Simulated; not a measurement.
# Br2Fe, a composed functional: a self-consistent calculation at fixed positions

Program: an electronic-structure code (development build), plane waves with its own PAW datasets. The cell is a known structure type with other elements put in, at an estimated volume. It was generated, and needn't be a real material.

## Input

Lengths are in Å, energies in eV and positions fractional. Keys for the starting density, mixing and convergence are left out.

```yaml
crystal:
  lattice:
    - [3.61051779, 0.0, 0.0]
    - [-1.8052594, 3.12680357, 0.0]
    - [0.0, 0.0, 6.45893658]
  atoms:
    - { symbol: Br, position: [0.3333, 0.6667, 0.25] }
    - { symbol: Br, position: [0.6667, 0.3333, 0.75] }
    - { symbol: Fe, position: [0.0, 0.0, 0.0] }
kpoints:
  mp_grid: { grid: [6, 6, 3], shift: [0.0, 0.0, 0.0] }
magnetization:
  spin_polarized: false
scf:
  occupations: { method: cold, width: 0.1742 }
  lower_state_search: "off"
hamiltonian:
  pseudopotentials: { kind: paw }
  xc: { exchange: { rpw86: 0.68, rpbe: 0.32 }, correlation: lyp }
basis:
  ecutwfc: 420
```

## Result

- Free energy: -10117.2260 eV per cell, -3372.4087 eV per atom (its zero depends on the PAW datasets)
- Energy extrapolated to zero smearing: -10117.2260 eV per cell
- Valence electrons: 30
- k-points at the start of the run: 34
- Spin: not polarised

Electrons near each atom are the smooth valence density's integral over a sphere (radii in Å: Br 1.40, Fe 1.40). The spheres may overlap, only waves up to 11 Å⁻¹ are summed, and the values aren't ionic charges.

| Atom | Electrons |
|---|---|
| Br 1 | 6.05 |
| Br 2 | 6.05 |
| Fe 3 | 15.24 |

Long-wave Fourier components of the smooth valence density, as its integral over the cell times exp(-iG·r), in electrons:

| h k l | d, Å | Re | Im |
|---|---|---|---|
| 0 0 1 | 6.459 | 14.7 | 0.00 |
| 0 0 2 | 3.229 | 5.43 | 0.00 |
| 0 1 0 | 3.127 | 8.62 | 0.00 |
| 1 0 0 | 3.127 | 8.62 | 0.00 |
| 1 -1 0 | 3.127 | 8.62 | 0.00 |
| 1 0 1 | 2.814 | 6.64 | 0.00 |
| 1 0 -1 | 2.814 | 15.3 | 0.00 |
| 0 1 1 | 2.814 | 15.3 | 0.00 |
| 0 1 -1 | 2.814 | 6.64 | 0.00 |
| 1 -1 1 | 2.814 | 15.3 | 0.00 |
| 1 -1 -1 | 2.814 | 6.65 | 0.00 |
| 1 0 2 | 2.246 | 10.7 | 0.00 |
| 1 0 -2 | 2.246 | 10.7 | 0.00 |
| 0 1 2 | 2.246 | 10.7 | 0.00 |

This state isn't known to be the ground state.
